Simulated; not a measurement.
# V3O6Mn2, r2SCAN: a self-consistent calculation at fixed positions

Program: an electronic-structure code (development build), plane waves with its own PAW datasets. The cell is a crystal's, with a point defect. It was generated, and needn't be a real material.

## Input

Lengths are in Å, energies in eV and positions fractional. Keys for the starting density, mixing and convergence are left out.

```yaml
crystal:
  lattice:
    - [-0.079736, 3.376836, 0.003637]
    - [3.448112, -0.079736, -0.027605]
    - [1.756969, 1.638962, -9.106585]
  atoms:
    - { symbol: V, position: [0.322924, 0.306573, 0.369718] }
    - { symbol: V, position: [0.693243, 0.728802, 0.629028] }
    - { symbol: O, position: [0.58285, 0.064857, 0.839099] }
    - { symbol: O, position: [0.072248, 0.580559, 0.821202] }
    - { symbol: O, position: [0.40319, 0.933085, 0.176038] }
    - { symbol: O, position: [0.914855, 0.432808, 0.166795] }
    - { symbol: Mn, position: [0.069992, 0.103113, 0.792813] }
    - { symbol: Mn, position: [0.918148, 0.864581, 0.207005] }
    - { symbol: O, position: [0.174428, 0.205348, 0.608014] }
    - { symbol: O, position: [0.844726, 0.821, 0.394465] }
    - { symbol: V, position: [0.551402, 0.500934, 0.99057] }
kpoints:
  mp_grid: { grid: [5, 5, 2], shift: [0.5, 0.5, 0.0] }
magnetization:
  spin_polarized: false
scf:
  occupations: { method: cold, width: 0.0667 }
  lower_state_search: "off"
hamiltonian:
  pseudopotentials: { kind: paw }
  xc: r2scan
basis:
  ecutwfc: 500
```

## Result

- Free energy: -19962.7280 eV per cell, -1814.7935 eV per atom (its zero depends on the PAW datasets)
- Energy extrapolated to zero smearing: -19962.7273 eV per cell
- Valence electrons: 105
- k-points at the start of the run: 26
- Spin: not polarised

Electrons near each atom are the smooth valence density's integral over a sphere (radii in Å: V 1.40, O 0.95, Mn 1.40). The spheres may overlap, only waves up to 11 Å⁻¹ are summed, and the values aren't ionic charges.

| Atom | Electrons |
|---|---|
| V 1 | 11.85 |
| V 2 | 11.89 |
| O 3 | 5.99 |
| O 4 | 5.95 |
| O 5 | 5.99 |
| O 6 | 5.97 |
| Mn 7 | 18.15 |
| Mn 8 | 18.20 |
| O 9 | 5.80 |
| O 10 | 5.78 |
| V 11 | 12.05 |

Long-wave Fourier components of the smooth valence density, as its integral over the cell times exp(-iG·r), in electrons:

| h k l | d, Å | Re | Im |
|---|---|---|---|
| 0 0 1 | 9.094 | 5.04 | 0.66 |
| 0 0 2 | 4.547 | -21.4 | 1.24 |
| 0 1 1 | 3.395 | 2.85 | 1.96 |
| 0 1 0 | 3.375 | 6.42 | 2.34 |
| 1 0 0 | 3.318 | 9.21 | 3.67 |
| 1 0 1 | 3.317 | 0.03 | 3.82 |
| 0 0 3 | 3.031 | -7.93 | 1.80 |
| 0 1 2 | 3.016 | -5.12 | -2.41 |
| 0 1 -1 | 2.975 | -10.4 | -1.50 |
| 1 0 -1 | 2.950 | -4.32 | 2.54 |
| 1 0 2 | 2.946 | -10.9 | 0.98 |
| 0 1 3 | 2.521 | -29.4 | -1.30 |
| 0 1 -2 | 2.482 | -30.3 | -1.22 |
| 1 0 -2 | 2.476 | -30.1 | 4.07 |

This state isn't known to be the ground state.
